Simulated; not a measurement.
# Ti4CuAs4, r2SCAN: a self-consistent calculation at fixed positions

Program: an electronic-structure code (development build), plane waves with its own PAW datasets. The cell is a known structure type with other elements put in, at an estimated volume. It was generated, and needn't be a real material.

## Input

Lengths are in Å, energies in eV and positions fractional. Keys for the starting density, mixing and convergence are left out.

```yaml
crystal:
  lattice:
    - [0.0, 3.765302, 0.0]
    - [4.867288, -1.882651, 0.0]
    - [-1.908065, 1.882651, -8.169423]
  atoms:
    - { symbol: Ti, position: [0.10824, 0.83548, 0.619] }
    - { symbol: Ti, position: [0.89176, 0.16452, 0.381] }
    - { symbol: Ti, position: [0.75394, 0.34985, 0.84197] }
    - { symbol: Ti, position: [0.24606, 0.65015, 0.15803] }
    - { symbol: Cu, position: [0.0, 0.0, 0.0] }
    - { symbol: As, position: [0.384, 0.3815, 0.6135] }
    - { symbol: As, position: [0.616, 0.6185, 0.3865] }
    - { symbol: As, position: [0.4622, 0.7747, 0.8503] }
    - { symbol: As, position: [0.5378, 0.2253, 0.1497] }
kpoints:
  mp_grid: { grid: [5, 4, 3], shift: [0.0, 0.5, 0.5] }
magnetization:
  spin_polarized: false
scf:
  occupations: { method: fermi_dirac }
  lower_state_search: "off"
hamiltonian:
  pseudopotentials: { kind: paw }
  xc: r2scan
basis:
  ecutwfc: 500
```

## Result

- Free energy: -36110.8750 eV per cell, -4012.3194 eV per atom (its zero depends on the PAW datasets)
- Energy extrapolated to zero smearing: -36110.7521 eV per cell
- Valence electrons: 127
- k-points at the start of the run: 30
- Spin: not polarised

Electrons near each atom are the smooth valence density's integral over a sphere (radii in Å: Ti 1.40, Cu 1.40, As 1.40). The spheres may overlap, only waves up to 11 Å⁻¹ are summed, and the values aren't ionic charges.

| Atom | Electrons |
|---|---|
| Ti 1 | 10.77 |
| Ti 2 | 10.77 |
| Ti 3 | 10.73 |
| Ti 4 | 10.73 |
| Cu 5 | 18.90 |
| As 6 | 14.47 |
| As 7 | 14.47 |
| As 8 | 14.46 |
| As 9 | 14.46 |

Long-wave Fourier components of the smooth valence density, as its integral over the cell times exp(-iG·r), in electrons:

| h k l | d, Å | Re | Im |
|---|---|---|---|
| 0 0 1 | 8.169 | 9.41 | 0.00 |
| 0 1 0 | 4.740 | 0.99 | 0.00 |
| 0 1 -1 | 4.576 | 26.6 | 0.00 |
| 0 0 2 | 4.085 | 6.64 | 0.00 |
| 0 1 1 | 3.747 | 12.3 | 0.00 |
| 0 1 -2 | 3.515 | 26.2 | 0.00 |
| 1 0 0 | 3.482 | -9.21 | 0.00 |
| 1 -1 1 | 3.482 | -9.21 | 0.00 |
| 1 0 1 | 3.364 | 13.4 | 0.00 |
| 1 -1 0 | 3.364 | 13.4 | 0.00 |
| 1 0 -1 | 3.063 | -0.40 | 0.00 |
| 1 -1 2 | 3.063 | -0.40 | 0.00 |
| 1 0 2 | 2.838 | -11.2 | 0.00 |
| 1 -1 -1 | 2.838 | -11.2 | 0.00 |

This state isn't known to be the ground state.
